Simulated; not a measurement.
# YbB2Co3, PBE: a self-consistent calculation at fixed positions

Program: an electronic-structure code (development build), plane waves with its own PAW datasets. The cell is a known structure type with other elements put in, then strained and with its atoms displaced. It was generated, and needn't be a real material.

## Input

Lengths are in Å, energies in eV and positions fractional. Keys for the starting density, mixing and convergence are left out.

```yaml
crystal:
  lattice:
    - [5.031593, -0.054332, 0.037338]
    - [-2.56285, 4.438836, 0.072625]
    - [0.022264, 0.062858, 3.07669]
  atoms:
    - { symbol: Yb, position: [0.008667, 0.030807, 0.026567] }
    - { symbol: B, position: [0.279788, 0.697491, 0.035742] }
    - { symbol: B, position: [0.643897, 0.315075, 0.055683] }
    - { symbol: Co, position: [0.53517, 0.026053, 0.471363] }
    - { symbol: Co, position: [0.492215, 0.440659, 0.560203] }
    - { symbol: Co, position: [0.992541, 0.504521, 0.538997] }
kpoints:
  mp_grid: { grid: [4, 4, 6], shift: [0.0, 0.0, 0.0] }
magnetization:
  spin_polarized: false
scf:
  occupations: { method: cold, width: 0.044 }
  lower_state_search: "off"
hamiltonian:
  pseudopotentials: { kind: paw }
  xc: pbe
basis:
  ecutwfc: 420
```

## Result

- Free energy: -29485.9695 eV per cell, -4914.3282 eV per atom (its zero depends on the PAW datasets)
- Energy extrapolated to zero smearing: -29485.9695 eV per cell
- Valence electrons: 81
- k-points at the start of the run: 52
- Spin: not polarised

Electrons near each atom are the smooth valence density's integral over a sphere (radii in Å: Yb 1.40, B 1.15, Co 1.39). The spheres may overlap, only waves up to 11 Å⁻¹ are summed, and the values aren't ionic charges.

| Atom | Electrons |
|---|---|
| Yb 1 | 22.25 |
| B 2 | 2.85 |
| B 3 | 3.38 |
| Co 4 | 17.50 |
| Co 5 | 17.23 |
| Co 6 | 17.37 |

Long-wave Fourier components of the smooth valence density, as its integral over the cell times exp(-iG·r), in electrons:

| h k l | d, Å | Re | Im |
|---|---|---|---|
| 1 -1 0 | 4.411 | 1.31 | -3.06 |
| 0 1 0 | 4.408 | 3.97 | -11.1 |
| 1 0 0 | 4.329 | 3.64 | 1.69 |
| 0 0 1 | 3.075 | -17.7 | 1.89 |
| 0 1 1 | 2.572 | 24.1 | -8.37 |
| 1 -2 0 | 2.562 | 6.84 | 12.8 |
| 1 0 1 | 2.547 | 24.7 | -5.04 |
| 1 -1 -1 | 2.531 | 23.4 | 3.93 |
| 2 -1 0 | 2.515 | 4.70 | 0.87 |
| 1 -1 1 | 2.514 | 27.0 | 6.51 |
| 1 1 0 | 2.514 | 4.43 | 5.62 |
| 0 1 -1 | 2.474 | 22.5 | 13.4 |
| 1 0 -1 | 2.468 | 23.3 | -1.82 |
| 2 -2 0 | 2.205 | 41.2 | -2.37 |

This state isn't known to be the ground state.
